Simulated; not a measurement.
# I2Cl4Cs2C, PBE: a self-consistent calculation at fixed positions

Program: an electronic-structure code (development build), plane waves with its own PAW datasets. The cell is a known structure type with other elements put in, then strained and with its atoms displaced. It was generated, and needn't be a real material.

## Input

Lengths are in Å, energies in eV and positions fractional. Keys for the starting density, mixing and convergence are left out.

```yaml
crystal:
  lattice:
    - [-4.067304, 4.207877, 4.581133]
    - [4.211157, -4.187816, 4.693297]
    - [3.919647, 4.040158, -4.562957]
  atoms:
    - { symbol: I, position: [0.348136, 0.351392, 0.994209] }
    - { symbol: I, position: [0.647856, 0.647837, 0.996274] }
    - { symbol: Cl, position: [0.201105, 0.194915, 0.395908] }
    - { symbol: Cl, position: [0.200663, 0.795373, 0.986547] }
    - { symbol: Cl, position: [0.802119, 0.801817, 0.60386] }
    - { symbol: Cl, position: [0.788621, 0.202825, 0.996936] }
    - { symbol: Cs, position: [0.758015, 0.259006, 0.506515] }
    - { symbol: Cs, position: [0.254168, 0.752036, 0.493595] }
    - { symbol: C, position: [0.004713, 0.002715, 0.998088] }
kpoints:
  mp_grid: { grid: [3, 3, 3], shift: [0.0, 0.0, 0.0] }
magnetization:
  spin_polarized: false
scf:
  occupations: { method: gaussian, width: 0.1373 }
  lower_state_search: "off"
hamiltonian:
  pseudopotentials: { kind: paw }
  xc: pbe
basis:
  ecutwfc: 420
```

## Result

- Free energy: -30939.1187 eV per cell, -3437.6799 eV per atom (its zero depends on the PAW datasets)
- Energy extrapolated to zero smearing: -30939.0986 eV per cell
- Valence electrons: 84
- k-points at the start of the run: 14
- Spin: not polarised

Electrons near each atom are the smooth valence density's integral over a sphere (radii in Å: I 1.40, Cl 1.28, Cs 1.40, C 1.06). The spheres may overlap, only waves up to 11 Å⁻¹ are summed, and the values aren't ionic charges.

| Atom | Electrons |
|---|---|
| I 1 | 14.99 |
| I 2 | 14.99 |
| Cl 3 | 6.12 |
| Cl 4 | 6.11 |
| Cl 5 | 6.12 |
| Cl 6 | 6.11 |
| Cs 7 | 6.67 |
| Cs 8 | 6.67 |
| C 9 | 2.95 |

Long-wave Fourier components of the smooth valence density, as its integral over the cell times exp(-iG·r), in electrons:

| h k l | d, Å | Re | Im |
|---|---|---|---|
| 0 1 0 | 6.208 | -7.10 | -0.06 |
| 1 0 0 | 6.177 | -6.77 | -0.24 |
| 0 1 -1 | 6.145 | -7.01 | 0.23 |
| 1 0 -1 | 6.016 | -6.84 | 0.07 |
| 1 -1 0 | 5.894 | 21.1 | -0.21 |
| 0 0 1 | 5.685 | 21.7 | 1.50 |
| 1 1 -1 | 4.635 | 5.65 | 0.59 |
| 1 -1 1 | 4.122 | 21.2 | 0.47 |
| 1 -1 -1 | 4.062 | 20.9 | -0.20 |
| 0 2 -1 | 3.678 | 5.88 | -0.08 |
| 1 1 0 | 3.639 | 5.62 | -0.50 |
| 2 0 -1 | 3.610 | 4.74 | -1.07 |
| 1 1 -2 | 3.548 | 5.58 | -1.01 |
| 1 -2 1 | 3.473 | -15.4 | -1.04 |

This state isn't known to be the ground state.
